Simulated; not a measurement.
# Bi2O6Al2, r2SCAN: a self-consistent calculation at fixed positions

Program: an electronic-structure code (development build), plane waves with its own PAW datasets. The cell is strained, with displaced atoms. It was generated, and needn't be a real material.

## Input

Lengths are in Å, energies in eV and positions fractional. Keys for the starting density, mixing and convergence are left out.

```yaml
crystal:
  lattice:
    - [2.64316, 4.579999, -0.007955]
    - [-2.664374, 4.592247, -0.011151]
    - [0.009726, -3.066577, 4.451157]
  atoms:
    - { symbol: Bi, position: [0.000966, 0.00227, 0.000652] }
    - { symbol: Bi, position: [0.50443, 0.493308, 0.500817] }
    - { symbol: O, position: [0.499582, 0.432026, 0.875998] }
    - { symbol: O, position: [0.947512, 0.494241, 0.872203] }
    - { symbol: O, position: [0.434435, 0.947092, 0.875618] }
    - { symbol: O, position: [0.439922, 0.933214, 0.376624] }
    - { symbol: O, position: [0.92931, 0.000715, 0.372432] }
    - { symbol: O, position: [0.98931, 0.44866, 0.358881] }
    - { symbol: Al, position: [0.231386, 0.218811, 0.672886] }
    - { symbol: Al, position: [0.725596, 0.722646, 0.172926] }
kpoints:
  mp_grid: { grid: [4, 4, 4], shift: [0.0, 0.0, 0.0] }
magnetization:
  spin_polarized: false
scf:
  occupations: { method: fermi_dirac }
  lower_state_search: "off"
hamiltonian:
  pseudopotentials: { kind: paw }
  xc: r2scan
basis:
  ecutwfc: 500
```

## Result

- Free energy: -29321.2305 eV per cell, -2932.1230 eV per atom (its zero depends on the PAW datasets)
- Energy extrapolated to zero smearing: -29321.2305 eV per cell
- Valence electrons: 72
- k-points at the start of the run: 36
- Spin: not polarised

Electrons near each atom are the smooth valence density's integral over a sphere (radii in Å: Bi 1.40, O 0.95, Al 1.40). The spheres may overlap, only waves up to 11 Å⁻¹ are summed, and the values aren't ionic charges.

| Atom | Electrons |
|---|---|
| Bi 1 | 12.75 |
| Bi 2 | 12.73 |
| O 3 | 5.85 |
| O 4 | 5.84 |
| O 5 | 5.85 |
| O 6 | 5.85 |
| O 7 | 5.85 |
| O 8 | 5.86 |
| Al 9 | 3.94 |
| Al 10 | 4.04 |

Long-wave Fourier components of the smooth valence density, as the integral over the cell of the density times exp(-iG·r), in electrons:

| h k l | d, Å | Re | Im |
|---|---|---|---|
| 0 0 1 | 4.445 | 0.41 | -0.34 |
| 0 1 0 | 4.347 | 0.04 | -0.78 |
| 1 1 -1 | 4.342 | -0.12 | -0.28 |
| 1 0 0 | 4.334 | -0.02 | 0.48 |
| 0 1 -1 | 3.793 | 9.53 | 6.61 |
| 1 0 -1 | 3.780 | 9.99 | 6.94 |
| 1 1 0 | 3.771 | 9.82 | -7.10 |
| 1 1 -2 | 2.702 | 9.75 | 6.07 |
| 0 1 1 | 2.696 | 8.86 | -5.70 |
| 1 0 1 | 2.695 | 9.53 | -6.54 |
| 1 2 -1 | 2.655 | 5.57 | 1.08 |
| 1 -1 0 | 2.654 | 5.30 | -0.69 |
| 2 1 -1 | 2.644 | 5.69 | -0.54 |
| 0 1 -2 | 2.311 | 0.67 | -0.14 |

This state isn't known to be the ground state.
